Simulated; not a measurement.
# P2Ti, HSE06: a self-consistent calculation at fixed positions

Program: an electronic-structure code (development build), plane waves with its own PAW datasets. The cell is a known structure type with other elements put in, then strained and with its atoms displaced. It was generated, and needn't be a real material.

## Input

Lengths are in Å, energies in eV and positions fractional. Keys for the starting density, mixing and convergence are left out.

```yaml
crystal:
  lattice:
    - [-0.00283, 2.642458, 2.707374]
    - [2.661768, -0.000235, 2.704779]
    - [2.663476, 2.641571, -0.001943]
  atoms:
    - { symbol: P, position: [0.199051, 0.271317, 0.240575] }
    - { symbol: P, position: [0.753529, 0.728921, 0.741268] }
    - { symbol: Ti, position: [0.994188, 0.987138, 0.001512] }
kpoints:
  mp_grid: { grid: [4, 4, 4], shift: [0, 0, 0] }
magnetization:
  spin_polarized: false
scf:
  occupations: { method: methfessel_paxton, width: 0.0525 }
hamiltonian:
  pseudopotentials: { kind: paw }
  xc: hse06
basis:
  ecutwfc: 420
```

## Result

The hybrid ran on the mesh above. Its free energy and density were then corrected to a 6×6×6 mesh, by adding the change that a PBE run showed between the two meshes.

- Free energy: -4009.9857 eV per cell, -1336.6619 eV per atom (its zero depends on the PAW datasets)
- Valence electrons: 22
- k-points at the start of the run: 36
- Spin: not polarised

Electrons near each atom are the smooth valence density's integral over a sphere (radii in Å: P 1.39, Ti 1.40). The spheres may overlap, only waves up to 11 Å⁻¹ are summed, and the values aren't ionic charges.

| Atom | Electrons |
|---|---|
| P 1 | 5.26 |
| P 2 | 5.24 |
| Ti 3 | 12.24 |

Long-wave Fourier components of the smooth valence density, as its integral over the cell times exp(-iG·r), in electrons:

| h k l | d, Å | Re | Im |
|---|---|---|---|
| 1 0 0 | 3.086 | 8.25 | 0.36 |
| 0 0 1 | 3.085 | 7.59 | -0.08 |
| 0 1 0 | 3.082 | 7.04 | 0.63 |
| 1 1 1 | 3.082 | 7.37 | 0.76 |
| 1 1 0 | 2.707 | 3.92 | 0.37 |
| 0 1 1 | 2.664 | 3.94 | 0.32 |
| 1 0 1 | 2.642 | 4.06 | -0.41 |
| 1 0 -1 | 1.900 | 4.97 | 0.26 |
| 1 2 1 | 1.897 | 4.67 | 0.90 |
| 2 1 1 | 1.891 | 4.81 | 0.79 |
| 0 1 -1 | 1.891 | 4.75 | 0.37 |
| 1 -1 0 | 1.876 | 4.77 | -0.13 |
| 1 1 2 | 1.876 | 4.69 | 0.53 |
| 2 1 0 | 1.627 | 3.47 | 0.58 |

This state isn't known to be the ground state.
